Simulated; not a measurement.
# Fe4P2O10, PBE +U: a self-consistent calculation at fixed positions

Program: an electronic-structure code (development build), plane waves with its own PAW datasets. The cell matches entry 1545076 of the Crystallography Open Database, at 1.046 times its volume per atom.

## Input

Lengths are in Å, energies in eV and positions fractional. Keys for the starting density, mixing and convergence are left out.

```yaml
crystal:
  lattice:
    - [-2.71147424, 2.71147424, 6.33724681]
    - [2.71147424, -2.71147424, 6.33724681]
    - [2.71147424, 2.71147424, -6.33724681]
  atoms:
    - { symbol: Fe, position: [0.5, 0.5, 0.0], spin: 4.0 }
    - { symbol: Fe, position: [0.5, 0.0, 0.0], spin: -4.0 }
    - { symbol: Fe, position: [0.0, 0.5, 0.5], spin: 4.0 }
    - { symbol: Fe, position: [0.5, 0.5, 0.5], spin: -4.0 }
    - { symbol: P, position: [0.875, 0.125, 0.75] }
    - { symbol: P, position: [0.125, 0.875, 0.25] }
    - { symbol: O, position: [0.2963, 0.8077, 0.4886] }
    - { symbol: O, position: [0.8077, 0.8191, 0.5114] }
    - { symbol: O, position: [0.8191, 0.8077, 0.0114] }
    - { symbol: O, position: [0.8077, 0.2963, 0.9886] }
    - { symbol: O, position: [0.7037, 0.1923, 0.5114] }
    - { symbol: O, position: [0.1923, 0.7037, 0.0114] }
    - { symbol: O, position: [0.1809, 0.1923, 0.9886] }
    - { symbol: O, position: [0.1923, 0.1809, 0.4886] }
    - { symbol: O, position: [0.625, 0.375, 0.25] }
    - { symbol: O, position: [0.375, 0.625, 0.75] }
kpoints:
  mp_grid: { grid: [4, 4, 5], shift: [0.5, 0.5, 0.0] }
magnetization:
  spin_polarized: true
scf:
  occupations: { method: fermi_dirac }
hamiltonian:
  pseudopotentials: { kind: paw }
  xc: pbe
  hubbard:
    projectors: atomic
    sites: [{ species: Fe, l: d, u: 5.77, j: 0.59 }]
basis:
  ecutwfc: 420
```

## Result

- Free energy: -25100.9300 eV per cell, -1568.8081 eV per atom (its zero depends on the PAW datasets)
- Energy extrapolated to zero smearing: -25100.9292 eV per cell
- Valence electrons: 134
- k-points at the start of the run: 40
- Spin: collinear
- Total spin moment of the cell: about 0.0 μB

Electrons near each atom are the smooth valence density's integral over a sphere (radii in Å: Fe 1.40, P 1.39, O 0.95). The spheres may overlap, only waves up to 11 Å⁻¹ are summed, and the values aren't ionic charges. The spin moments are the program's own, from other spheres that don't overlap.

| Atom | Electrons | Spin moment, μB |
|---|---|---|
| Fe 1 | 15.53 | 3.48 |
| Fe 2 | 15.32 | -3.93 |
| Fe 3 | 15.32 | 3.93 |
| Fe 4 | 15.53 | -3.48 |
| P 5 | 9.47 | 0.00 |
| P 6 | 9.47 | 0.00 |
| O 7 | 5.92 | -0.06 |
| O 8 | 5.92 | 0.07 |
| O 9 | 5.92 | -0.07 |
| O 10 | 5.92 | 0.06 |
| O 11 | 5.92 | -0.06 |
| O 12 | 5.92 | 0.06 |
| O 13 | 5.92 | -0.07 |
| O 14 | 5.92 | 0.07 |
| O 15 | 5.67 | 0.00 |
| O 16 | 5.67 | 0.00 |

Long-wave Fourier components of the smooth valence density, as its integral over the cell times exp(-iG·r), in electrons:

| h k l | d, Å | Re | Im |
|---|---|---|---|
| 1 0 -1 | 4.986 | -21.3 | 0.00 |
| 0 1 0 | 4.986 | -21.6 | 0.00 |
| 0 1 -1 | 4.986 | 21.3 | 0.00 |
| 1 0 0 | 4.986 | -21.6 | 0.00 |
| 1 -1 0 | 3.835 | 0.31 | 0.00 |
| 2 1 -2 | 3.333 | -35.8 | 0.00 |
| 1 2 -2 | 3.333 | -35.8 | 0.00 |
| 1 2 -1 | 3.333 | -35.4 | 0.00 |
| 2 1 -1 | 3.333 | 35.4 | 0.00 |
| 0 2 -1 | 3.281 | -14.9 | 0.00 |
| 1 1 -2 | 3.281 | -14.6 | 0.00 |
| 2 0 -1 | 3.281 | 14.9 | 0.00 |
| 1 1 0 | 3.281 | 15.2 | 0.00 |
| 2 2 -2 | 3.169 | 37.8 | 0.00 |

This state isn't known to be the ground state.
